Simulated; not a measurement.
# HoPb3, r2SCAN +U: a self-consistent calculation at fixed positions

Program: an electronic-structure code (development build), plane waves with its own PAW datasets. The cell is a known structure type with other elements put in, at an estimated volume. It was generated, and needn't be a real material.

## Input

Lengths are in Å, energies in eV and positions fractional. Keys for the starting density, mixing and convergence are left out.

```yaml
crystal:
  lattice:
    - [4.823746, 0.0, 0.0]
    - [0.0, 4.823746, 0.0]
    - [0.0, 0.0, 4.823746]
  atoms:
    - { symbol: Ho, position: [0.0, 0.0, 0.0] }
    - { symbol: Pb, position: [0.0, 0.5, 0.5] }
    - { symbol: Pb, position: [0.5, 0.0, 0.5] }
    - { symbol: Pb, position: [0.5, 0.5, 0.0] }
kpoints:
  mp_grid: { grid: [4, 4, 4], shift: [0.5, 0.5, 0.5] }
magnetization:
  spin_polarized: false
scf:
  occupations: { method: fermi_dirac }
hamiltonian:
  pseudopotentials: { kind: paw }
  xc: r2scan
  hubbard:
    projectors: all-electron-ortho-atomic
    sites: [{ species: Ho, l: f, u_eff: 2.24 }]
basis:
  ecutwfc: 500
```

## Result

- Free energy: -47091.3723 eV per cell, -11772.8431 eV per atom (its zero depends on the PAW datasets)
- Energy extrapolated to zero smearing: -47091.2884 eV per cell
- Valence electrons: 63
- k-points at the start of the run: 32 (the crystal's symmetry wasn't imposed)
- Spin: not polarised

Electrons near each atom are the smooth valence density's integral over a sphere (radii in Å: Ho 1.40, Pb 1.40). The spheres may overlap, only waves up to 11 Å⁻¹ are summed, and the values aren't ionic charges.

| Atom | Electrons |
|---|---|
| Ho 1 | 18.86 |
| Pb 2 | 12.06 |
| Pb 3 | 12.06 |
| Pb 4 | 12.07 |

Eigenvalues of the Hubbard occupation matrices (for one spin):

- Ho 1 4f: 0.02 0.32 0.99 1.00 1.00 1.00 1.00

Long-wave Fourier components of the smooth valence density, as its integral over the cell times exp(-iG·r), in electrons:

| h k l | d, Å | Re | Im |
|---|---|---|---|
| 0 0 1 | 4.824 | 6.48 | 0.00 |
| 0 1 0 | 4.824 | 6.46 | 0.00 |
| 1 0 0 | 4.824 | 6.47 | 0.00 |
| 0 1 1 | 3.411 | 6.11 | 0.00 |
| 0 1 -1 | 3.411 | 6.11 | 0.00 |
| 1 0 1 | 3.411 | 6.11 | 0.00 |
| 1 0 -1 | 3.411 | 6.11 | 0.00 |
| 1 1 0 | 3.411 | 6.11 | 0.00 |
| 1 -1 0 | 3.411 | 6.12 | 0.00 |
| 1 1 1 | 2.785 | 33.5 | 0.00 |
| 1 1 -1 | 2.785 | 33.5 | 0.00 |
| 1 -1 1 | 2.785 | 33.5 | 0.00 |
| 1 -1 -1 | 2.785 | 33.5 | 0.00 |
| 0 0 2 | 2.412 | 28.6 | 0.00 |

This state isn't known to be the ground state.
